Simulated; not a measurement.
# CdAs2F6, PBE: a self-consistent calculation at fixed positions

Program: an electronic-structure code (development build), plane waves with its own PAW datasets. The cell is a known structure type with other elements put in, then strained and with its atoms displaced. It was generated, and needn't be a real material.

## Input

Lengths are in Å, energies in eV and positions fractional. Keys for the starting density, mixing and convergence are left out.

```yaml
crystal:
  lattice:
    - [5.104207, -0.034543, -0.051591]
    - [-2.582019, 4.571526, -0.009924]
    - [-0.052009, -0.041579, 5.237437]
  atoms:
    - { symbol: Cd, position: [0.00273, 0.007344, 0.998868] }
    - { symbol: As, position: [0.331851, 0.665941, 0.495678] }
    - { symbol: As, position: [0.664329, 0.340394, 0.501175] }
    - { symbol: F, position: [0.620322, 0.996441, 0.293857] }
    - { symbol: F, position: [0.000345, 0.625373, 0.288168] }
    - { symbol: F, position: [0.389706, 0.38534, 0.289685] }
    - { symbol: F, position: [0.993163, 0.374732, 0.711246] }
    - { symbol: F, position: [0.375742, 0.000552, 0.696028] }
    - { symbol: F, position: [0.62794, 0.628761, 0.710269] }
kpoints:
  mp_grid: { grid: [4, 4, 4], shift: [0.0, 0.5, 0.5] }
magnetization:
  spin_polarized: false
scf:
  occupations: { method: fermi_dirac }
  lower_state_search: "off"
hamiltonian:
  pseudopotentials: { kind: paw }
  xc: pbe
basis:
  ecutwfc: 420
```

## Result

- Free energy: -22809.8931 eV per cell, -2534.4326 eV per atom (its zero depends on the PAW datasets)
- Energy extrapolated to zero smearing: -22809.8883 eV per cell
- Valence electrons: 92
- k-points at the start of the run: 32
- Spin: not polarised

Electrons near each atom are the smooth valence density's integral over a sphere (radii in Å: Cd 1.40, As 1.40, F 0.96). The spheres may overlap, only waves up to 11 Å⁻¹ are summed, and the values aren't ionic charges.

| Atom | Electrons |
|---|---|
| Cd 1 | 18.73 |
| As 2 | 14.74 |
| As 3 | 14.83 |
| F 4 | 6.75 |
| F 5 | 6.77 |
| F 6 | 6.80 |
| F 7 | 6.77 |
| F 8 | 6.76 |
| F 9 | 6.77 |

Long-wave Fourier components of the smooth valence density, as its integral over the cell times exp(-iG·r), in electrons:

| h k l | d, Å | Re | Im |
|---|---|---|---|
| 0 0 1 | 5.236 | -18.0 | -0.25 |
| 0 1 0 | 4.553 | -1.30 | -0.01 |
| 1 -1 0 | 4.478 | -0.32 | -0.23 |
| 1 0 0 | 4.426 | -1.14 | 0.23 |
| 0 1 -1 | 3.463 | 25.7 | -1.41 |
| 1 0 -1 | 3.423 | 27.7 | -0.83 |
| 1 -1 -1 | 3.420 | 26.3 | 0.89 |
| 0 1 1 | 3.409 | 26.9 | -0.57 |
| 1 -1 1 | 3.387 | 26.4 | 1.20 |
| 1 0 1 | 3.339 | 26.3 | 0.74 |
| 1 -2 0 | 2.625 | 16.3 | 1.63 |
| 0 0 2 | 2.618 | 4.51 | -0.04 |
| 1 1 0 | 2.594 | 16.5 | -1.26 |
| 2 -1 0 | 2.551 | 15.3 | 1.09 |

This state isn't known to be the ground state.
